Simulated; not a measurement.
# HoAu2Si2, a composed functional: a self-consistent calculation at fixed positions

Program: an electronic-structure code (development build), plane waves with its own PAW datasets. The cell is a known structure type with other elements put in, at an estimated volume. It was generated, and needn't be a real material.

## Input

Lengths are in Å, energies in eV and positions fractional. Keys for the starting density, mixing and convergence are left out.

```yaml
crystal:
  lattice:
    - [0.0, 4.256106, 0.0]
    - [4.256106, 0.0, 0.0]
    - [2.128053, 2.128053, -5.131631]
  atoms:
    - { symbol: Ho, position: [0.0, 0.0, 0.0] }
    - { symbol: Au, position: [0.75, 0.25, 0.5] }
    - { symbol: Au, position: [0.25, 0.75, 0.5] }
    - { symbol: Si, position: [0.375, 0.375, 0.25] }
    - { symbol: Si, position: [0.625, 0.625, 0.75] }
kpoints:
  mp_grid: { grid: [5, 5, 4], shift: [0.5, 0.5, 0.5] }
magnetization:
  spin_polarized: false
scf:
  occupations: { method: fermi_dirac }
  lower_state_search: "off"
hamiltonian:
  pseudopotentials: { kind: paw }
  xc:
    exchange: { pbe: { weight: 1.0, kappa: 0.871, mu: 0.207 } }
    correlation: lyp
basis:
  ecutwfc: 420
```

## Result

- Free energy: -38798.7792 eV per cell, -7759.7558 eV per atom (its zero depends on the PAW datasets)
- Energy extrapolated to zero smearing: -38798.4319 eV per cell
- Valence electrons: 67
- k-points at the start of the run: 30
- Spin: not polarised

Electrons near each atom are the smooth valence density's integral over a sphere (radii in Å: Ho 1.40, Au 1.40, Si 1.40). The spheres may overlap, only waves up to 11 Å⁻¹ are summed, and the values aren't ionic charges.

| Atom | Electrons |
|---|---|
| Ho 1 | 18.92 |
| Au 2 | 18.15 |
| Au 3 | 18.15 |
| Si 4 | 3.63 |
| Si 5 | 3.63 |

Long-wave Fourier components of the smooth valence density, as its integral over the cell times exp(-iG·r), in electrons:

| h k l | d, Å | Re | Im |
|---|---|---|---|
| 0 0 1 | 5.132 | -14.2 | 0.00 |
| 0 1 0 | 3.932 | 13.1 | 0.00 |
| 0 1 1 | 3.932 | 13.1 | 0.00 |
| 1 0 0 | 3.932 | 13.1 | 0.00 |
| 1 0 1 | 3.932 | 13.1 | 0.00 |
| 1 1 1 | 3.010 | -7.73 | 0.00 |
| 1 -1 0 | 3.010 | -7.73 | 0.00 |
| 0 1 2 | 2.667 | 13.5 | 0.00 |
| 0 1 -1 | 2.667 | 13.5 | 0.00 |
| 1 0 2 | 2.667 | 13.5 | 0.00 |
| 1 0 -1 | 2.667 | 13.5 | 0.00 |
| 1 1 0 | 2.596 | 32.5 | 0.00 |
| 1 1 2 | 2.596 | 32.5 | 0.00 |
| 1 -1 1 | 2.596 | 32.5 | 0.00 |

This state isn't known to be the ground state.
